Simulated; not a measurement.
# O5HfNa2H6, PBE: a self-consistent calculation at fixed positions

Program: an electronic-structure code (development build), plane waves with its own PAW datasets. The cell is a crystal's, with a point defect. It was generated, and needn't be a real material.

## Input

Lengths are in Å, energies in eV and positions fractional. Keys for the starting density, mixing and convergence are left out.

```yaml
crystal:
  lattice:
    - [3.066607, 1.748693, 4.738576]
    - [-3.045646, 1.704442, 4.741483]
    - [-0.027842, -3.443378, 4.73646]
  atoms:
    - { symbol: O, position: [0.59758, 0.861994, 0.284059] }
    - { symbol: O, position: [0.870409, 0.294039, 0.579853] }
    - { symbol: O, position: [0.410845, 0.136775, 0.712786] }
    - { symbol: O, position: [0.704608, 0.41008, 0.139863] }
    - { symbol: O, position: [0.13601, 0.703076, 0.413877] }
    - { symbol: Hf, position: [0.499194, 0.503329, 0.507732] }
    - { symbol: Na, position: [0.832471, 0.828932, 0.834761] }
    - { symbol: Na, position: [0.165214, 0.168548, 0.170044] }
    - { symbol: H, position: [0.639321, 0.931662, 0.375215] }
    - { symbol: H, position: [0.370914, 0.639758, 0.932105] }
    - { symbol: H, position: [0.932196, 0.375717, 0.634238] }
    - { symbol: H, position: [0.364945, 0.053585, 0.638452] }
    - { symbol: H, position: [0.626141, 0.348238, 0.078214] }
    - { symbol: H, position: [0.063869, 0.634982, 0.353325] }
kpoints:
  mp_grid: { grid: [4, 4, 4], shift: [0.0, 0.0, 0.0] }
magnetization:
  spin_polarized: false
scf:
  occupations: { method: fermi_dirac, width: 0.0243 }
  lower_state_search: "off"
hamiltonian:
  pseudopotentials: { kind: paw }
  xc: pbe
basis:
  ecutwfc: 420
```

## Result

- Free energy: -21633.4799 eV per cell, -1545.2486 eV per atom (its zero depends on the PAW datasets)
- Energy extrapolated to zero smearing: -21633.4799 eV per cell
- Valence electrons: 80
- k-points at the start of the run: 36
- Spin: not polarised

Electrons near each atom are the smooth valence density's integral over a sphere (radii in Å: O 0.95, Hf 1.40, Na 1.40, H 0.66). The spheres may overlap, only waves up to 11 Å⁻¹ are summed, and the values aren't ionic charges.

| Atom | Electrons |
|---|---|
| O 1 | 5.88 |
| O 2 | 5.90 |
| O 3 | 5.87 |
| O 4 | 5.87 |
| O 5 | 5.88 |
| Hf 6 | 24.15 |
| Na 7 | 8.31 |
| Na 8 | 8.31 |
| H 9 | 1.04 |
| H 10 | 0.56 |
| H 11 | 1.12 |
| H 12 | 1.04 |
| H 13 | 1.07 |
| H 14 | 1.09 |

Long-wave Fourier components of the smooth valence density, as its integral over the cell times exp(-iG·r), in electrons:

| h k l | d, Å | Re | Im |
|---|---|---|---|
| 1 0 0 | 4.962 | -18.0 | 5.20 |
| 0 1 0 | 4.909 | -15.4 | -2.19 |
| 0 0 1 | 4.856 | -22.7 | -3.44 |
| 1 1 1 | 4.739 | -33.5 | -4.02 |
| 0 1 1 | 4.247 | 21.1 | 0.72 |
| 1 0 1 | 4.208 | 13.1 | 3.02 |
| 1 1 0 | 4.184 | 12.1 | -3.80 |
| 1 -1 0 | 3.056 | 18.8 | -3.41 |
| 1 0 -1 | 3.021 | 19.8 | 3.11 |
| 0 1 -1 | 2.983 | 18.6 | -3.41 |
| 2 1 1 | 2.951 | 2.97 | 0.08 |
| 1 2 1 | 2.941 | 9.35 | 2.66 |
| 1 1 2 | 2.927 | 11.3 | -4.52 |
| 1 -1 -1 | 2.603 | -6.20 | -4.33 |

This state isn't known to be the ground state.
